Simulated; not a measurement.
# Pd3Cm, a composed functional: a self-consistent calculation at fixed positions

Program: an electronic-structure code (development build), plane waves with its own PAW datasets. The cell is strained, with displaced atoms. It was generated, and needn't be a real material.

## Input

Lengths are in Å, energies in eV and positions fractional. Keys for the starting density, mixing and convergence are left out.

```yaml
crystal:
  lattice:
    - [4.157087, 0.006412, -0.014575]
    - [0.006412, 4.08885, 0.02654]
    - [-0.014575, 0.02654, 4.201486]
  atoms:
    - { symbol: Pd, position: [0.998617, 0.510053, 0.483414], spin: 1.0 }
    - { symbol: Pd, position: [0.548407, 0.992247, 0.506747], spin: 1.0 }
    - { symbol: Pd, position: [0.499468, 0.510614, 0.002585], spin: 1.0 }
    - { symbol: Cm, position: [0.000264, 0.016128, 0.99742], spin: 7.0 }
kpoints:
  mp_grid: { grid: [3, 3, 3], shift: [0, 0, 0] }
magnetization:
  spin_polarized: true
scf:
  occupations: { method: gaussian, width: 0.0129 }
  lower_state_search: full
hamiltonian:
  pseudopotentials: { kind: paw }
  xc:
    exchange: pbe
    correlation: pbe
    exx: { coeff: 0.453, omega: 0.158 }
basis:
  ecutwfc: 420
```

## Result

The hybrid ran on the mesh above. Its free energy and density were then corrected to a 4×5×4 mesh, by adding the change that a PBE run showed between the two meshes.

- Free energy: -37126.7217 eV per cell, -9281.6804 eV per atom (its zero depends on the PAW datasets)
- Valence electrons: 72
- Spin: collinear
- Total spin moment of the cell: about 7.1 μB

Electrons near each atom are the smooth valence density's integral over a sphere (radii in Å: Pd 1.40, Cm 1.40). The spheres may overlap, only waves up to 11 Å⁻¹ are summed, and the values aren't ionic charges. The spin moments are the program's own, from other spheres that don't overlap.

| Atom | Electrons | Spin moment, μB |
|---|---|---|
| Pd 1 | 17.44 | -0.03 |
| Pd 2 | 17.44 | -0.02 |
| Pd 3 | 17.43 | -0.03 |
| Cm 4 | 15.42 | 6.78 |

Long-wave Fourier components of the smooth valence density, as its integral over the cell times exp(-iG·r), in electrons:

| h k l | d, Å | Re | Im |
|---|---|---|---|
| 0 0 1 | 4.201 | -1.79 | -0.92 |
| 1 0 0 | 4.157 | -1.22 | 4.36 |
| 0 1 0 | 4.089 | -1.93 | 1.28 |
| 1 0 -1 | 2.965 | -2.51 | -2.30 |
| 0 1 1 | 2.949 | -2.18 | 0.57 |
| 1 0 1 | 2.945 | -2.80 | -4.97 |
| 1 1 0 | 2.920 | -1.85 | 1.87 |
| 0 1 -1 | 2.912 | -2.35 | -3.46 |
| 1 -1 0 | 2.910 | -1.50 | 4.88 |
| 1 -1 -1 | 2.408 | 35.3 | -1.80 |
| 1 1 1 | 2.402 | 35.3 | -3.71 |
| 1 1 -1 | 2.393 | 35.2 | -4.82 |
| 1 -1 1 | 2.377 | 34.4 | -0.64 |
| 0 0 2 | 2.101 | 29.7 | 0.91 |

This state isn't known to be the ground state. An open f shell has many self-consistent states, and a run often ends in a higher one.
